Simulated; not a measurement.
# Cs2Co2Cl6, PBE: a self-consistent calculation at fixed positions

Program: an electronic-structure code (development build), plane waves with its own PAW datasets. The cell is disordered. It was generated, and needn't be a real material.

## Input

Lengths are in Å, energies in eV and positions fractional. Keys for the starting density, mixing and convergence are left out.

```yaml
crystal:
  lattice:
    - [6.847703, 0.80162, -1.817752]
    - [-1.22906, 5.398012, -0.888943]
    - [1.177017, 0.918151, 6.836863]
  atoms:
    - { symbol: Cs, position: [0.532654, 0.82775, 0.17003] }
    - { symbol: Cs, position: [0.795012, 0.03883, 0.692075] }
    - { symbol: Co, position: [0.902996, 0.561999, 0.961124] }
    - { symbol: Co, position: [0.231619, 0.329826, 0.655418] }
    - { symbol: Cl, position: [0.389596, 0.304942, 0.987257] }
    - { symbol: Cl, position: [0.828994, 0.51871, 0.438601] }
    - { symbol: Cl, position: [0.287227, 0.773307, 0.572468] }
    - { symbol: Cl, position: [0.481861, 0.346683, 0.413629] }
    - { symbol: Cl, position: [0.119632, 0.045464, 0.05636] }
    - { symbol: Cl, position: [0.092462, 0.684362, 0.274893] }
kpoints:
  mp_grid: { grid: [3, 3, 3], shift: [0.5, 0.0, 0.5] }
magnetization:
  spin_polarized: false
scf:
  occupations: { method: fermi_dirac, width: 0.036 }
hamiltonian:
  pseudopotentials: { kind: paw }
  xc: pbe
basis:
  ecutwfc: 420
```

## Result

- Free energy: -28069.1144 eV per cell, -2806.9114 eV per atom (its zero depends on the PAW datasets)
- Energy extrapolated to zero smearing: -28069.0671 eV per cell
- Valence electrons: 94
- k-points at the start of the run: 14
- Spin: not polarised

Electrons near each atom are the smooth valence density's integral over a sphere (radii in Å: Cs 1.40, Co 1.39, Cl 1.28). The spheres may overlap, only waves up to 11 Å⁻¹ are summed, and the values aren't ionic charges.

| Atom | Electrons |
|---|---|
| Cs 1 | 6.71 |
| Cs 2 | 6.69 |
| Co 3 | 15.88 |
| Co 4 | 15.88 |
| Cl 5 | 6.17 |
| Cl 6 | 6.15 |
| Cl 7 | 6.16 |
| Cl 8 | 6.17 |
| Cl 9 | 6.12 |
| Cl 10 | 6.15 |

Long-wave Fourier components of the smooth valence density, as its integral over the cell times exp(-iG·r), in electrons:

| h k l | d, Å | Re | Im |
|---|---|---|---|
| 1 0 0 | 7.095 | 10.1 | -11.4 |
| 0 0 1 | 6.962 | 1.84 | 6.79 |
| 0 1 0 | 5.582 | -19.4 | -3.70 |
| 1 0 -1 | 5.173 | 4.03 | 3.42 |
| 1 0 1 | 4.788 | 16.0 | 15.2 |
| 1 -1 0 | 4.537 | 3.87 | -9.55 |
| 0 1 -1 | 4.513 | -14.7 | 9.27 |
| 1 1 0 | 4.251 | -22.1 | 6.51 |
| 0 1 1 | 4.213 | 14.1 | 4.12 |
| 1 -1 1 | 3.815 | -13.5 | -4.15 |
| 1 1 -1 | 3.801 | -4.75 | 1.89 |
| 1 -1 -1 | 3.788 | 7.79 | -21.0 |
| 2 0 0 | 3.548 | -7.16 | 12.8 |
| 0 0 2 | 3.481 | 12.7 | -9.52 |

This state isn't known to be the ground state.
